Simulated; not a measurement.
# Li2Be2B2S6, PBE: a self-consistent calculation at fixed positions

Program: an electronic-structure code (development build), plane waves with its own PAW datasets. The cell is a known structure type with other elements put in, at an estimated volume. It was generated, and needn't be a real material.

## Input

Lengths are in Å, energies in eV and positions fractional. Keys for the starting density, mixing and convergence are left out.

```yaml
crystal:
  lattice:
    - [5.700596, 0.0, 0.0]
    - [2.79779, 5.051497, 0.0]
    - [2.243233, 1.838264, 6.658977]
  atoms:
    - { symbol: Li, position: [0.7419, 0.1288, 0.1632] }
    - { symbol: Li, position: [0.2581, 0.8712, 0.8368] }
    - { symbol: Be, position: [0.3572, 0.7275, 0.3424] }
    - { symbol: Be, position: [0.6428, 0.2725, 0.6576] }
    - { symbol: B, position: [0.0705, 0.403, 0.2692] }
    - { symbol: B, position: [0.9295, 0.597, 0.7308] }
    - { symbol: S, position: [0.1246, 0.688, 0.20826] }
    - { symbol: S, position: [0.8754, 0.312, 0.79174] }
    - { symbol: S, position: [0.3294, 0.0983, 0.2598] }
    - { symbol: S, position: [0.6706, 0.9017, 0.7402] }
    - { symbol: S, position: [0.2565, 0.5768, 0.66029] }
    - { symbol: S, position: [0.7435, 0.4232, 0.33971] }
kpoints:
  mp_grid: { grid: [4, 4, 3], shift: [0.5, 0.0, 0.5] }
magnetization:
  spin_polarized: false
scf:
  occupations: { method: cold, width: 0.0321 }
  lower_state_search: "off"
hamiltonian:
  pseudopotentials: { kind: paw }
  xc: pbe
basis:
  ecutwfc: 420
```

## Result

- Free energy: -6327.0501 eV per cell, -527.2542 eV per atom (its zero depends on the PAW datasets)
- Energy extrapolated to zero smearing: -6327.0501 eV per cell
- Valence electrons: 52
- k-points at the start of the run: 24
- Spin: not polarised

Electrons near each atom are the smooth valence density's integral over a sphere (radii in Å: Li 1.40, Be 1.31, B 1.15, S 1.32). The spheres may overlap, only waves up to 11 Å⁻¹ are summed, and the values aren't ionic charges.

| Atom | Electrons |
|---|---|
| Li 1 | 2.90 |
| Li 2 | 2.90 |
| Be 3 | 2.74 |
| Be 4 | 2.74 |
| B 5 | 3.87 |
| B 6 | 3.87 |
| S 7 | 5.78 |
| S 8 | 5.78 |
| S 9 | 5.80 |
| S 10 | 5.80 |
| S 11 | 5.78 |
| S 12 | 5.78 |

Long-wave Fourier components of the smooth valence density, as its integral over the cell times exp(-iG·r), in electrons:

| h k l | d, Å | Re | Im |
|---|---|---|---|
| 0 0 1 | 6.659 | -3.03 | 0.00 |
| 1 0 0 | 4.923 | 3.79 | 0.00 |
| 0 1 0 | 4.869 | -4.52 | 0.00 |
| 1 1 1 | 4.718 | -1.05 | 0.00 |
| 0 1 1 | 4.550 | 0.96 | 0.00 |
| 1 1 0 | 4.541 | 0.88 | 0.00 |
| 1 0 1 | 4.299 | -3.02 | 0.00 |
| 1 0 -1 | 3.689 | 5.77 | 0.00 |
| 0 1 -1 | 3.511 | 7.57 | 0.00 |
| 1 1 2 | 3.400 | 15.2 | 0.00 |
| 0 0 2 | 3.329 | -19.7 | 0.00 |
| 1 1 -1 | 3.208 | 0.63 | 0.00 |
| 0 1 2 | 3.169 | 2.87 | 0.00 |
| 1 0 2 | 2.987 | -4.42 | 0.00 |

This state isn't known to be the ground state.
